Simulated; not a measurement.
# Lu2P2S8Ca2O6NH3, PBEsol: a self-consistent calculation at fixed positions

Program: an electronic-structure code (development build), plane waves with its own PAW datasets. The cell is a stack of two films. It was generated, and needn't be a real material.

## Input

Lengths are in Å, energies in eV and positions fractional. Keys for the starting density, mixing and convergence are left out.

```yaml
crystal:
  lattice:
    - [6.615993, -0.022794, 0.029146]
    - [3.137362, -6.306289, 0.033822]
    - [0.042848, -0.030893, 9.809049]
  atoms:
    - { symbol: Lu, position: [0.838122, 0.012473, 0.341648] }
    - { symbol: Lu, position: [0.839365, 0.523098, 0.045386] }
    - { symbol: P, position: [0.342881, 0.017726, 0.053716] }
    - { symbol: P, position: [0.336432, 0.517861, 0.348356] }
    - { symbol: S, position: [0.77655, 0.762924, 0.532748] }
    - { symbol: S, position: [0.094631, 0.593257, 0.244566] }
    - { symbol: S, position: [0.089686, 0.0905, 0.153262] }
    - { symbol: S, position: [0.276457, 0.759534, 0.450911] }
    - { symbol: S, position: [0.422301, 0.262791, 0.446163] }
    - { symbol: S, position: [0.913187, 0.273154, 0.538748] }
    - { symbol: S, position: [0.59887, 0.447935, 0.247905] }
    - { symbol: S, position: [0.590277, 0.946881, 0.146495] }
    - { symbol: Ca, position: [0.048705, 0.685328, 0.757442] }
    - { symbol: Ca, position: [0.66885, 0.445196, 0.663062] }
    - { symbol: O, position: [0.469007, 0.046688, 0.916887] }
    - { symbol: O, position: [0.598474, 0.780438, 0.808776] }
    - { symbol: O, position: [0.254417, 0.909528, 0.860913] }
    - { symbol: "N", position: [0.411881, 0.920796, 0.86213] }
    - { symbol: O, position: [0.816932, 0.062742, 0.709892] }
    - { symbol: O, position: [0.436031, 0.450759, 0.876183] }
    - { symbol: O, position: [0.974052, 0.395237, 0.844294] }
    - { symbol: H, position: [0.668064, 0.054774, 0.708197] }
    - { symbol: H, position: [0.451771, 0.558999, 0.919037] }
    - { symbol: H, position: [0.100693, 0.291896, 0.807838] }
kpoints:
  mp_grid: { grid: [3, 3, 2], shift: [0.0, 0.5, 0.5] }
magnetization:
  spin_polarized: false
scf:
  occupations: { method: fermi_dirac }
  lower_state_search: "off"
hamiltonian:
  pseudopotentials: { kind: paw }
  xc: pbesol
basis:
  ecutwfc: 420
```

## Result

- Free energy: -45153.5496 eV per cell, -1881.3979 eV per atom (its zero depends on the PAW datasets)
- Energy extrapolated to zero smearing: -45153.4218 eV per cell
- Valence electrons: 172
- k-points at the start of the run: 9
- Spin: not polarised

Electrons near each atom are the smooth valence density's integral over a sphere (radii in Å: Lu 1.40, P 1.39, S 1.32, Ca 1.40, O 0.95, N 1.02, H 0.66). The spheres may overlap, only waves up to 11 Å⁻¹ are summed, and the values aren't ionic charges.

| Atom | Electrons |
|---|---|
| Lu 1 | 22.85 |
| Lu 2 | 22.75 |
| P 3 | 7.22 |
| P 4 | 7.16 |
| S 5 | 5.16 |
| S 6 | 5.85 |
| S 7 | 5.74 |
| S 8 | 5.65 |
| S 9 | 5.66 |
| S 10 | 5.53 |
| S 11 | 5.74 |
| S 12 | 5.91 |
| Ca 13 | 8.39 |
| Ca 14 | 9.17 |
| O 15 | 6.21 |
| O 16 | 5.92 |
| O 17 | 6.43 |
| N 18 | 7.59 |
| O 19 | 5.69 |
| O 20 | 5.78 |
| O 21 | 5.90 |
| H 22 | 0.95 |
| H 23 | 1.21 |
| H 24 | 1.23 |

Long-wave Fourier components of the smooth valence density, as its integral over the cell times exp(-iG·r), in electrons:

| h k l | d, Å | Re | Im |
|---|---|---|---|
| 0 0 1 | 9.809 | 13.0 | -2.60 |
| 0 1 0 | 6.295 | -1.54 | 7.14 |
| 1 0 0 | 5.913 | 11.4 | 34.8 |
| 1 1 0 | 5.799 | 0.22 | -4.21 |
| 0 1 1 | 5.313 | -22.3 | -5.23 |
| 0 1 -1 | 5.283 | -10.4 | 16.3 |
| 1 0 1 | 5.075 | 4.94 | -15.5 |
| 1 0 -1 | 5.053 | -12.7 | 5.16 |
| 1 1 1 | 5.016 | -16.4 | -41.5 |
| 1 1 -1 | 4.968 | -48.7 | -26.7 |
| 0 0 2 | 4.904 | -7.29 | 21.5 |
| 0 1 2 | 3.881 | -17.4 | 19.4 |
| 0 1 -2 | 3.857 | -10.8 | -27.6 |
| 1 0 2 | 3.784 | 11.0 | -8.42 |

This state isn't known to be the ground state.
